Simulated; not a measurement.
# ReSe6Cs2, a composed functional: a self-consistent calculation at fixed positions

Program: an electronic-structure code (development build), plane waves with its own PAW datasets. The cell is a known structure type with other elements put in, at an estimated volume. It was generated, and needn't be a real material.

## Input

Lengths are in Å, energies in eV and positions fractional. Keys for the starting density, mixing and convergence are left out.

```yaml
crystal:
  lattice:
    - [7.362447, 0.0, 0.0]
    - [-3.681224, 6.376069, 0.0]
    - [0.0, 0.0, 5.791995]
  atoms:
    - { symbol: Re, position: [0.0, 0.0, 0.0] }
    - { symbol: Se, position: [0.3027, 0.15135, 0.2165] }
    - { symbol: Se, position: [0.84865, 0.15135, 0.2165] }
    - { symbol: Se, position: [0.84865, 0.6973, 0.2165] }
    - { symbol: Se, position: [0.15135, 0.3027, 0.7835] }
    - { symbol: Se, position: [0.15135, 0.84865, 0.7835] }
    - { symbol: Se, position: [0.6973, 0.84865, 0.7835] }
    - { symbol: Cs, position: [0.3333, 0.6667, 0.30027] }
    - { symbol: Cs, position: [0.6667, 0.3333, 0.69973] }
kpoints:
  mp_grid: { grid: [2, 2, 2], shift: [0, 0, 0] }
magnetization:
  spin_polarized: false
scf:
  occupations: { method: fermi_dirac }
hamiltonian:
  pseudopotentials: { kind: paw }
  xc: { exchange: pbesol, correlation: pbesol, exx: { coeff: 0.449 } }
basis:
  ecutwfc: 420
```

## Result

The hybrid ran on the mesh above. Its free energy and density were then corrected to a 3×3×3 mesh, by adding the change that a PBEsol run showed between the two meshes.

- Free energy: -54768.5715 eV per cell, -6085.3968 eV per atom (its zero depends on the PAW datasets)
- Valence electrons: 129
- k-points at the start of the run: 6
- Spin: not polarised

Electrons near each atom are the smooth valence density's integral over a sphere (radii in Å: Re 1.40, Se 1.40, Cs 1.40). The spheres may overlap, only waves up to 11 Å⁻¹ are summed, and the values aren't ionic charges.

| Atom | Electrons |
|---|---|
| Re 1 | 14.24 |
| Se 2 | 15.08 |
| Se 3 | 15.06 |
| Se 4 | 15.08 |
| Se 5 | 15.08 |
| Se 6 | 15.06 |
| Se 7 | 15.08 |
| Cs 8 | 6.71 |
| Cs 9 | 6.71 |

Long-wave Fourier components of the smooth valence density, as its integral over the cell times exp(-iG·r), in electrons:

| h k l | d, Å | Re | Im |
|---|---|---|---|
| 0 1 0 | 6.376 | 30.3 | 0.00 |
| 1 0 0 | 6.376 | 30.3 | 0.00 |
| 1 -1 0 | 6.376 | 30.3 | 0.00 |
| 0 0 1 | 5.792 | 26.2 | 0.00 |
| 0 1 1 | 4.287 | 7.75 | 0.00 |
| 0 1 -1 | 4.287 | 25.9 | 0.00 |
| 1 0 1 | 4.287 | 25.9 | 0.00 |
| 1 0 -1 | 4.287 | 7.75 | 0.00 |
| 1 -1 1 | 4.287 | 7.69 | 0.00 |
| 1 -1 -1 | 4.287 | 26.1 | 0.00 |
| 1 1 0 | 3.681 | -4.30 | 0.00 |
| 1 -2 0 | 3.681 | -4.35 | 0.00 |
| 2 -1 0 | 3.681 | -4.35 | 0.00 |
| 0 2 0 | 3.188 | -27.2 | 0.00 |

This state isn't known to be the ground state.
